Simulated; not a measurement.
# Cu2Ce2Ge2, r2SCAN: a self-consistent calculation at fixed positions

Program: an electronic-structure code (development build), plane waves with its own PAW datasets. The cell is a known structure type with other elements put in, then strained and with its atoms displaced. It was generated, and needn't be a real material.

## Input

Lengths are in Å, energies in eV and positions fractional. Keys for the starting density, mixing and convergence are left out.

```yaml
crystal:
  lattice:
    - [2.132238, 3.754552, -0.05713]
    - [-2.127022, 3.751541, -0.024974]
    - [-0.055185, -0.081349, 7.427578]
  atoms:
    - { symbol: Cu, position: [0.313098, 0.342289, 0.252655] }
    - { symbol: Cu, position: [0.65688, 0.644416, 0.730009] }
    - { symbol: Ce, position: [0.9849, 0.997733, 0.999974] }
    - { symbol: Ce, position: [0.017859, 0.980827, 0.484837] }
    - { symbol: Ge, position: [0.325635, 0.371044, 0.766738] }
    - { symbol: Ge, position: [0.755673, 0.589054, 0.236151] }
kpoints:
  mp_grid: { grid: [5, 5, 3], shift: [0.5, 0.5, 0.5] }
magnetization:
  spin_polarized: false
scf:
  occupations: { method: cold, width: 0.0554 }
  lower_state_search: standard
hamiltonian:
  pseudopotentials: { kind: paw }
  xc: r2scan
basis:
  ecutwfc: 500
```

## Result

- Free energy: -35049.9784 eV per cell, -5841.6631 eV per atom (its zero depends on the PAW datasets)
- Energy extrapolated to zero smearing: -35049.9775 eV per cell
- Valence electrons: 90
- k-points at the start of the run: 38
- Spin: not polarised

Electrons near each atom are the smooth valence density's integral over a sphere (radii in Å: Cu 1.40, Ce 1.40, Ge 1.40). The spheres may overlap, only waves up to 11 Å⁻¹ are summed, and the values aren't ionic charges.

| Atom | Electrons |
|---|---|
| Cu 1 | 18.92 |
| Cu 2 | 18.70 |
| Ce 3 | 9.37 |
| Ce 4 | 9.32 |
| Ge 5 | 13.21 |
| Ge 6 | 13.48 |

Long-wave Fourier components of the smooth valence density, as its integral over the cell times exp(-iG·r), in electrons:

| h k l | d, Å | Re | Im |
|---|---|---|---|
| 0 0 1 | 7.426 | -0.01 | -1.12 |
| 1 1 0 | 3.752 | -11.2 | 0.09 |
| 0 0 2 | 3.713 | -40.3 | -1.83 |
| 1 0 0 | 3.706 | -7.19 | -0.24 |
| 0 1 0 | 3.702 | -22.9 | -2.05 |
| 1 1 -1 | 3.379 | -8.88 | -3.21 |
| 1 0 -1 | 3.348 | 8.00 | 7.80 |
| 1 1 1 | 3.320 | 8.65 | 8.06 |
| 0 1 1 | 3.316 | -11.9 | -2.00 |
| 0 1 -1 | 3.310 | 11.6 | -2.33 |
| 1 0 1 | 3.285 | -6.57 | -8.38 |
| 1 1 -2 | 2.669 | 33.6 | -1.07 |
| 1 0 -2 | 2.655 | 16.7 | -0.94 |
| 0 1 2 | 2.624 | 41.0 | 5.63 |

This state isn't known to be the ground state.
